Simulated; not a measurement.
# Li2Mn4O8, PBE +U: a self-consistent calculation at fixed positions

Program: an electronic-structure code (development build), plane waves with its own PAW datasets. The cell is a known structure type with other elements put in, at an estimated volume. It was generated, and needn't be a real material.

## Input

Lengths are in Å, energies in eV and positions fractional. Keys for the starting density, mixing and convergence are left out.

```yaml
crystal:
  lattice:
    - [0.0, 4.15196352, 4.15196352]
    - [4.15196352, 0.0, 4.15196352]
    - [4.15196352, 4.15196352, 0.0]
  atoms:
    - { symbol: Li, position: [0.0, 0.0, 0.0] }
    - { symbol: Li, position: [0.25, 0.25, 0.25] }
    - { symbol: Mn, position: [0.625, 0.625, 0.625], spin: 4.5 }
    - { symbol: Mn, position: [0.125, 0.625, 0.625], spin: -4.5 }
    - { symbol: Mn, position: [0.625, 0.625, 0.125], spin: 4.5 }
    - { symbol: Mn, position: [0.625, 0.125, 0.625], spin: -4.5 }
    - { symbol: O, position: [0.387, 0.387, 0.387] }
    - { symbol: O, position: [0.411, 0.863, 0.863] }
    - { symbol: O, position: [0.387, 0.387, 0.839] }
    - { symbol: O, position: [0.863, 0.411, 0.863] }
    - { symbol: O, position: [0.839, 0.387, 0.387] }
    - { symbol: O, position: [0.863, 0.863, 0.863] }
    - { symbol: O, position: [0.387, 0.839, 0.387] }
    - { symbol: O, position: [0.863, 0.863, 0.411] }
kpoints:
  mp_grid: { grid: [4, 4, 4], shift: [0.0, 0.0, 0.0] }
magnetization:
  spin_polarized: true
scf:
  occupations: { method: fermi_dirac, width: 0.1034 }
hamiltonian:
  pseudopotentials: { kind: paw }
  xc: pbe
  hubbard:
    projectors: all-electron-ortho-atomic
    sites: [{ species: Mn, l: d, u_eff: 2.22 }]
basis:
  ecutwfc: 420
```

## Result

- Free energy: -20544.6725 eV per cell, -1467.4766 eV per atom (its zero depends on the PAW datasets)
- Energy extrapolated to zero smearing: -20544.5611 eV per cell
- Valence electrons: 114
- k-points at the start of the run: 18
- Spin: collinear
- Total spin moment of the cell: about 0.0 μB

Electrons near each atom are the smooth valence density's integral over a sphere (radii in Å: Li 1.40, Mn 1.40, O 0.95). The spheres may overlap, only waves up to 11 Å⁻¹ are summed, and the values aren't ionic charges. The spin moments are the program's own, from other spheres that don't overlap.

| Atom | Electrons | Spin moment, μB |
|---|---|---|
| Li 1 | 3.50 | 0.00 |
| Li 2 | 3.50 | 0.00 |
| Mn 3 | 15.18 | 3.02 |
| Mn 4 | 15.18 | -3.02 |
| Mn 5 | 15.18 | 3.02 |
| Mn 6 | 15.18 | -3.02 |
| O 7 | 5.70 | -0.01 |
| O 8 | 5.70 | 0.01 |
| O 9 | 5.70 | -0.01 |
| O 10 | 5.70 | 0.01 |
| O 11 | 5.70 | 0.01 |
| O 12 | 5.70 | -0.01 |
| O 13 | 5.70 | 0.01 |
| O 14 | 5.70 | -0.01 |

Long-wave Fourier components of the smooth valence density, as its integral over the cell times exp(-iG·r), in electrons:

| h k l | d, Å | Re | Im |
|---|---|---|---|
| 0 0 1 | 4.794 | -18.8 | 18.8 |
| 0 1 0 | 4.794 | -18.8 | 18.8 |
| 1 0 0 | 4.794 | -18.8 | 18.8 |
| 1 1 1 | 4.794 | -18.8 | -18.8 |
| 0 1 -1 | 2.936 | 4.56 | 0.00 |
| 1 0 -1 | 2.936 | 4.56 | 0.00 |
| 1 1 2 | 2.936 | 4.59 | 0.00 |
| 1 2 1 | 2.936 | 4.56 | 0.00 |
| 1 -1 0 | 2.936 | 4.59 | 0.00 |
| 2 1 1 | 2.936 | 4.56 | 0.00 |
| 0 1 2 | 2.504 | 13.7 | 13.7 |
| 0 2 1 | 2.504 | 13.7 | 13.7 |
| 1 0 2 | 2.504 | 13.7 | 13.7 |
| 1 1 -1 | 2.504 | 13.7 | -13.7 |

This state isn't known to be the ground state.
